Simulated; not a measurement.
# Ag4Si4Eu2, r2SCAN: a self-consistent calculation at fixed positions

Program: an electronic-structure code (development build), plane waves with its own PAW datasets. The cell is strained, with displaced atoms. It was generated, and needn't be a real material.

## Input

Lengths are in Å, energies in eV and positions fractional. Keys for the starting density, mixing and convergence are left out.

```yaml
crystal:
  lattice:
    - [-2.10376, 6.31589, 5.131578]
    - [4.202826, -0.002078, 0.000632]
    - [2.099604, 2.103274, -5.130793]
  atoms:
    - { symbol: Ag, position: [0.395125, 0.287781, 0.883552] }
    - { symbol: Ag, position: [0.862477, 0.263095, 0.419057] }
    - { symbol: Ag, position: [0.157968, 0.795447, 0.662627] }
    - { symbol: Ag, position: [0.575845, 0.64759, 0.113798] }
    - { symbol: Si, position: [0.221726, 0.31815, 0.406772] }
    - { symbol: Si, position: [0.687265, 0.468608, 0.893397] }
    - { symbol: Si, position: [0.323157, 0.567375, 0.142666] }
    - { symbol: Si, position: [0.798985, 0.653116, 0.540297] }
    - { symbol: Eu, position: [0.046734, 0.028288, 0.000438] }
    - { symbol: Eu, position: [0.482346, 0.942356, 0.497183] }
kpoints:
  mp_grid: { grid: [3, 5, 4], shift: [0.5, 0.5, 0.0] }
magnetization:
  spin_polarized: false
scf:
  occupations: { method: fermi_dirac, width: 0.012 }
  lower_state_search: standard
hamiltonian:
  pseudopotentials: { kind: paw }
  xc: r2scan
basis:
  ecutwfc: 500
```

## Result

- Free energy: -50515.5901 eV per cell, -5051.5590 eV per atom (its zero depends on the PAW datasets)
- Energy extrapolated to zero smearing: -50515.5885 eV per cell
- Valence electrons: 126
- k-points at the start of the run: 31
- Spin: not polarised

Electrons near each atom are the smooth valence density's integral over a sphere (radii in Å: Ag 1.40, Si 1.40, Eu 1.40). The spheres may overlap, only waves up to 11 Å⁻¹ are summed, and the values aren't ionic charges.

| Atom | Electrons |
|---|---|
| Ag 1 | 18.59 |
| Ag 2 | 18.37 |
| Ag 3 | 18.37 |
| Ag 4 | 18.79 |
| Si 5 | 4.12 |
| Si 6 | 3.65 |
| Si 7 | 4.45 |
| Si 8 | 3.69 |
| Eu 9 | 14.74 |
| Eu 10 | 14.87 |

Long-wave Fourier components of the smooth valence density, as the integral over the cell of the density times exp(-iG·r), in electrons:

| h k l | d, Å | Re | Im |
|---|---|---|---|
| 1 0 0 | 7.790 | -10.3 | -10.2 |
| 0 0 1 | 5.309 | 0.57 | 4.67 |
| 1 0 -1 | 5.131 | -34.5 | -11.5 |
| 2 0 0 | 3.895 | 19.1 | 0.05 |
| 1 0 1 | 3.894 | 12.1 | -3.57 |
| 0 1 0 | 3.890 | 7.50 | -0.81 |
| 1 -1 -1 | 3.889 | 27.0 | -4.08 |
| 1 -1 0 | 3.700 | 6.40 | -3.98 |
| 0 1 1 | 3.697 | -12.7 | 5.25 |
| 2 0 -1 | 3.690 | 10.9 | -7.00 |
| 2 -1 -1 | 3.296 | 1.81 | 6.16 |
| 1 1 0 | 3.295 | 18.3 | -16.4 |
| 2 -1 0 | 2.976 | -28.2 | -6.40 |
| 1 1 1 | 2.973 | -18.5 | 6.29 |

This state isn't known to be the ground state. Spin polarisation was switched off, and a magnetic state may lie much lower.
